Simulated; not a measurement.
# Ba2YCu3O7, PBE: a self-consistent calculation at fixed positions

Program: an electronic-structure code (development build), plane waves with its own PAW datasets. The cell is a slab in vacuum. It was generated, and needn't be a real material.

## Input

Lengths are in Å, energies in eV and positions fractional. Keys for the starting density, mixing and convergence are left out.

```yaml
crystal:
  lattice:
    - [3.764557, 0.0, 0.0]
    - [-0.177592, 11.614775, 0.0]
    - [0.0, 0.0, 16.322651]
  atoms:
    - { symbol: Ba, position: [0.503271, 0.183112, 0.057816] }
    - { symbol: Ba, position: [0.509393, 0.818246, 0.057685] }
    - { symbol: "Y", position: [0.493549, 0.495601, 0.058752] }
    - { symbol: Cu, position: [0.005537, 0.991219, 0.176309] }
    - { symbol: Cu, position: [0.008003, 0.347843, 0.176151] }
    - { symbol: Cu, position: [0.01243, 0.63497, 0.175219] }
    - { symbol: O, position: [0.012479, 0.150344, 0.175451] }
    - { symbol: O, position: [0.012885, 0.831641, 0.174368] }
    - { symbol: O, position: [0.00011, 0.374242, 0.057146] }
    - { symbol: O, position: [0.001861, 0.621859, 0.058432] }
    - { symbol: O, position: [0.502457, 0.369058, 0.176763] }
    - { symbol: O, position: [0.512158, 0.617794, 0.176349] }
    - { symbol: O, position: [0.516186, 0.991991, 0.175556] }
kpoints:
  mp_grid: { grid: [5, 2, 1], shift: [0.5, 0.5, 0.0] }
magnetization:
  spin_polarized: false
scf:
  occupations: { method: fermi_dirac }
  lower_state_search: "off"
hamiltonian:
  pseudopotentials: { kind: paw }
  xc: pbe
basis:
  ecutwfc: 420
```

## Result

- Free energy: -39594.1138 eV per cell, -3045.7011 eV per atom (its zero depends on the PAW datasets)
- Energy extrapolated to zero smearing: -39593.9751 eV per cell
- Valence electrons: 130
- k-points at the start of the run: 5
- Spin: not polarised

Electrons near each atom are the smooth valence density's integral over a sphere (radii in Å: Ba 1.40, Y 1.40, Cu 1.40, O 0.95). The spheres may overlap, only waves up to 11 Å⁻¹ are summed, and the values aren't ionic charges.

| Atom | Electrons |
|---|---|
| Ba 1 | 7.37 |
| Ba 2 | 7.37 |
| Y 3 | 8.92 |
| Cu 4 | 19.49 |
| Cu 5 | 18.88 |
| Cu 6 | 18.96 |
| O 7 | 5.52 |
| O 8 | 5.53 |
| O 9 | 5.63 |
| O 10 | 5.62 |
| O 11 | 5.60 |
| O 12 | 5.60 |
| O 13 | 5.55 |

Long-wave Fourier components of the smooth valence density, as its integral over the cell times exp(-iG·r), in electrons:

| h k l | d, Å | Re | Im |
|---|---|---|---|
| 0 0 1 | 16.323 | 77.4 | -92.2 |
| 0 1 0 | 11.615 | -11.8 | -0.32 |
| 0 1 1 | 9.463 | -10.8 | 4.17 |
| 0 1 -1 | 9.463 | -10.7 | -4.63 |
| 0 0 2 | 8.161 | -21.8 | -92.8 |
| 0 1 2 | 6.678 | -7.97 | 7.54 |
| 0 1 -2 | 6.678 | -7.99 | -7.87 |
| 0 2 0 | 5.807 | 9.38 | 1.65 |
| 0 2 1 | 5.471 | 4.97 | -7.93 |
| 0 2 -1 | 5.471 | 2.67 | 9.81 |
| 0 0 3 | 5.441 | -63.2 | -16.2 |
| 0 1 3 | 4.927 | -4.33 | 8.94 |
| 0 1 -3 | 4.927 | -4.49 | -9.66 |
| 0 2 2 | 4.732 | -5.31 | -8.04 |

This state isn't known to be the ground state.
